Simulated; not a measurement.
# Cs2Bi2Mg6Cl3, PBEsol: a self-consistent calculation at fixed positions

Program: an electronic-structure code (development build), plane waves with its own PAW datasets. The cell is a crystal's, with a point defect. It was generated, and needn't be a real material.

## Input

Lengths are in Å, energies in eV and positions fractional. Keys for the starting density, mixing and convergence are left out.

```yaml
crystal:
  lattice:
    - [3.512143, 6.133297, -0.062686]
    - [-3.411669, 6.075288, 0.04021]
    - [-0.125087, -0.015775, 8.844466]
  atoms:
    - { symbol: Cs, position: [0.343177, 0.314848, 0.308512] }
    - { symbol: Cs, position: [0.67141, 0.672132, 0.695663] }
    - { symbol: Bi, position: [0.328189, 0.346659, 0.847243] }
    - { symbol: Bi, position: [0.667203, 0.666045, 0.170655] }
    - { symbol: Mg, position: [0.162578, 0.169175, 0.6612] }
    - { symbol: Mg, position: [0.668722, 0.170592, 0.662355] }
    - { symbol: Mg, position: [0.175746, 0.676025, 0.674026] }
    - { symbol: Mg, position: [0.338582, 0.8264, 0.335236] }
    - { symbol: Mg, position: [0.840007, 0.843487, 0.326174] }
    - { symbol: Mg, position: [0.841992, 0.331451, 0.337259] }
    - { symbol: Cl, position: [0.492885, 0.996902, 0.016568] }
    - { symbol: Cl, position: [0.497886, 0.501988, 0.995676] }
    - { symbol: Cl, position: [0.989698, 0.501932, 0.998585] }
kpoints:
  mp_grid: { grid: [3, 3, 2], shift: [0.5, 0.5, 0.5] }
magnetization:
  spin_polarized: false
scf:
  occupations: { method: fermi_dirac }
  lower_state_search: "off"
hamiltonian:
  pseudopotentials: { kind: paw }
  xc: pbesol
basis:
  ecutwfc: 420
```

## Result

- Free energy: -50305.4360 eV per cell, -3869.6489 eV per atom (its zero depends on the PAW datasets)
- Energy extrapolated to zero smearing: -50305.3257 eV per cell
- Valence electrons: 129
- k-points at the start of the run: 9
- Spin: not polarised

Electrons near each atom are the smooth valence density's integral over a sphere (radii in Å: Cs 1.40, Bi 1.40, Mg 1.40, Cl 1.28). The spheres may overlap, only waves up to 11 Å⁻¹ are summed, and the values aren't ionic charges.

| Atom | Electrons |
|---|---|
| Cs 1 | 6.73 |
| Cs 2 | 6.72 |
| Bi 3 | 13.28 |
| Bi 4 | 13.35 |
| Mg 5 | 8.91 |
| Mg 6 | 8.89 |
| Mg 7 | 8.99 |
| Mg 8 | 8.98 |
| Mg 9 | 8.96 |
| Mg 10 | 9.01 |
| Cl 11 | 6.37 |
| Cl 12 | 6.37 |
| Cl 13 | 6.34 |

Long-wave Fourier components of the smooth valence density, as its integral over the cell times exp(-iG·r), in electrons:

| h k l | d, Å | Re | Im |
|---|---|---|---|
| 0 0 1 | 8.842 | 0.00 | -1.29 |
| 1 1 0 | 6.104 | -14.4 | -0.86 |
| 1 0 0 | 6.064 | -15.6 | -0.18 |
| 0 1 0 | 5.978 | -15.7 | 0.46 |
| 1 0 -1 | 5.065 | -34.3 | -1.81 |
| 1 1 -1 | 5.031 | 5.89 | -0.69 |
| 1 1 1 | 5.015 | -34.2 | 3.61 |
| 0 1 1 | 5.007 | 4.35 | -1.03 |
| 1 0 1 | 4.939 | 7.40 | 0.05 |
| 0 1 -1 | 4.900 | -34.0 | 2.74 |
| 0 0 2 | 4.421 | -26.7 | 0.43 |
| 1 0 -2 | 3.619 | -9.44 | -2.22 |
| 0 1 2 | 3.595 | 6.16 | -6.16 |
| 1 1 -2 | 3.586 | 6.99 | -1.12 |

This state isn't known to be the ground state.
